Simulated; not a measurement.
# Te2Dy6Fe, a composed functional: a self-consistent calculation at fixed positions

Program: an electronic-structure code (development build), plane waves with its own PAW datasets. The cell matches entry 1525680 of the Crystallography Open Database, at 1.043 times its volume per atom.

## Input

Lengths are in Å, energies in eV and positions fractional. Keys for the starting density, mixing and convergence are left out.

```yaml
crystal:
  lattice:
    - [8.352237, 0.0, 0.0]
    - [-4.176118, 7.233254, 0.0]
    - [0.0, 0.0, 4.067304]
  atoms:
    - { symbol: Te, position: [0.3333, 0.6667, 0.0] }
    - { symbol: Te, position: [0.6667, 0.3333, 0.0] }
    - { symbol: Dy, position: [0.6011, 0.0, 0.5] }
    - { symbol: Dy, position: [0.3989, 0.3989, 0.5] }
    - { symbol: Dy, position: [0.0, 0.6011, 0.5] }
    - { symbol: Fe, position: [0.0, 0.0, 0.5] }
    - { symbol: Dy, position: [0.2385, 0.0, 0.0] }
    - { symbol: Dy, position: [0.7615, 0.7615, 0.0] }
    - { symbol: Dy, position: [0.0, 0.2385, 0.0] }
kpoints:
  mp_grid: { grid: [3, 3, 5], shift: [0.0, 0.0, 0.0] }
magnetization:
  spin_polarized: false
scf:
  occupations: { method: methfessel_paxton, width: 0.0235 }
  lower_state_search: "off"
hamiltonian:
  pseudopotentials: { kind: paw }
  xc:
    exchange: { pbe: { weight: 1.0, kappa: 1.193, mu: 0.1978 } }
    correlation: pbe
basis:
  ecutwfc: 420
```

## Result

- Free energy: -81895.1181 eV per cell, -9099.4576 eV per atom (its zero depends on the PAW datasets)
- Energy extrapolated to zero smearing: -81895.1180 eV per cell
- Valence electrons: 168
- k-points at the start of the run: 12
- Spin: not polarised

Electrons near each atom are the smooth valence density's integral over a sphere (radii in Å: Te 1.40, Dy 1.40, Fe 1.40). The spheres may overlap, only waves up to 11 Å⁻¹ are summed, and the values aren't ionic charges.

| Atom | Electrons |
|---|---|
| Te 1 | 14.23 |
| Te 2 | 14.23 |
| Dy 3 | 17.89 |
| Dy 4 | 17.89 |
| Dy 5 | 17.89 |
| Fe 6 | 15.55 |
| Dy 7 | 17.95 |
| Dy 8 | 17.96 |
| Dy 9 | 17.95 |

Long-wave Fourier components of the smooth valence density, as its integral over the cell times exp(-iG·r), in electrons:

| h k l | d, Å | Re | Im |
|---|---|---|---|
| 1 0 0 | 7.233 | 10.5 | 0.00 |
| 0 1 0 | 7.233 | 10.5 | 0.00 |
| 1 -1 0 | 7.233 | 10.5 | 0.00 |
| 1 1 0 | 4.176 | 4.05 | 4.48 |
| 2 -1 0 | 4.176 | 4.05 | -4.48 |
| 1 -2 0 | 4.176 | 4.05 | 4.48 |
| 0 0 1 | 4.067 | 10.1 | 0.00 |
| 2 0 0 | 3.617 | 10.4 | 0.00 |
| 0 2 0 | 3.617 | 10.4 | 0.00 |
| 2 -2 0 | 3.617 | 10.5 | 0.00 |
| 0 1 1 | 3.545 | 1.47 | 0.00 |
| 0 1 -1 | 3.545 | 1.47 | 0.00 |
| 1 0 1 | 3.545 | 1.47 | 0.00 |
| 1 0 -1 | 3.545 | 1.47 | 0.00 |

This state isn't known to be the ground state.
